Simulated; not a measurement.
# Yb2Si4, PBE: a self-consistent calculation at fixed positions

Program: an electronic-structure code (development build), plane waves with its own PAW datasets. The cell matches entry 1540298 of the Crystallography Open Database, at 0.999 times its volume per atom.

## Input

Lengths are in Å, energies in eV and positions fractional. Keys for the starting density, mixing and convergence are left out.

```yaml
crystal:
  lattice:
    - [3.76990566, 0.0, 0.0]
    - [-3.76990566, 6.52966456, 0.0]
    - [0.0, 0.0, 4.09681077]
  atoms:
    - { symbol: Yb, position: [0.0, 0.0, 0.0], spin: 1, spin_axis: [0.0, 0.0, 1.0] }
    - { symbol: Yb, position: [0.0, 0.5, 0.0], spin: 1, spin_axis: [0.0, 0.0, 1.0] }
    - { symbol: Si, position: [0.3333, 0.33335, 0.5] }
    - { symbol: Si, position: [0.3333, 0.83335, 0.5] }
    - { symbol: Si, position: [0.6666, 0.16665, 0.5] }
    - { symbol: Si, position: [0.6666, 0.66665, 0.5] }
kpoints:
  mp_grid: { grid: [6, 3, 5], shift: [0.0, 0.5, 0.0] }
magnetization:
  noncollinear: true
  spin_orbit: false
scf:
  occupations: { method: fermi_dirac }
hamiltonian:
  pseudopotentials: { kind: paw }
  xc: pbe
basis:
  ecutwfc: 420
```

## Result

- Free energy: -30135.1977 eV per cell, -5022.5329 eV per atom (its zero depends on the PAW datasets)
- Energy extrapolated to zero smearing: -30135.1478 eV per cell
- Valence electrons: 64
- k-points at the start of the run: 90 (the crystal's symmetry wasn't imposed)
- Spin: spinor wavefunctions, with every site's spin moment under 0.01 μB

Electrons near each atom are the smooth valence density's integral over a sphere (radii in Å: Yb 1.40, Si 1.40). The spheres may overlap, only waves up to 11 Å⁻¹ are summed, and the values aren't ionic charges.

| Atom | Electrons |
|---|---|
| Yb 1 | 22.23 |
| Yb 2 | 22.23 |
| Si 3 | 4.04 |
| Si 4 | 4.04 |
| Si 5 | 4.04 |
| Si 6 | 4.04 |

Long-wave Fourier components of the smooth valence density, as its integral over the cell times exp(-iG·r), in electrons:

| h k l | d, Å | Re | Im |
|---|---|---|---|
| 0 0 1 | 4.097 | 30.1 | 0.00 |
| 1 0 0 | 3.265 | 31.7 | 0.00 |
| 1 -2 0 | 3.265 | 31.7 | 0.00 |
| 0 2 0 | 3.265 | 31.7 | 0.00 |
| 1 0 1 | 2.553 | 30.7 | 0.00 |
| 1 0 -1 | 2.553 | 30.7 | 0.00 |
| 1 -2 1 | 2.553 | 30.7 | 0.00 |
| 1 -2 -1 | 2.553 | 30.7 | 0.00 |
| 0 2 1 | 2.553 | 30.7 | 0.00 |
| 0 2 -1 | 2.553 | 30.7 | 0.00 |
| 0 0 2 | 2.048 | 24.7 | 0.00 |
| 2 -2 0 | 1.885 | 21.9 | 0.00 |
| 1 2 0 | 1.885 | 21.9 | 0.00 |
| 1 -4 0 | 1.885 | 21.9 | 0.00 |

This state isn't known to be the ground state.
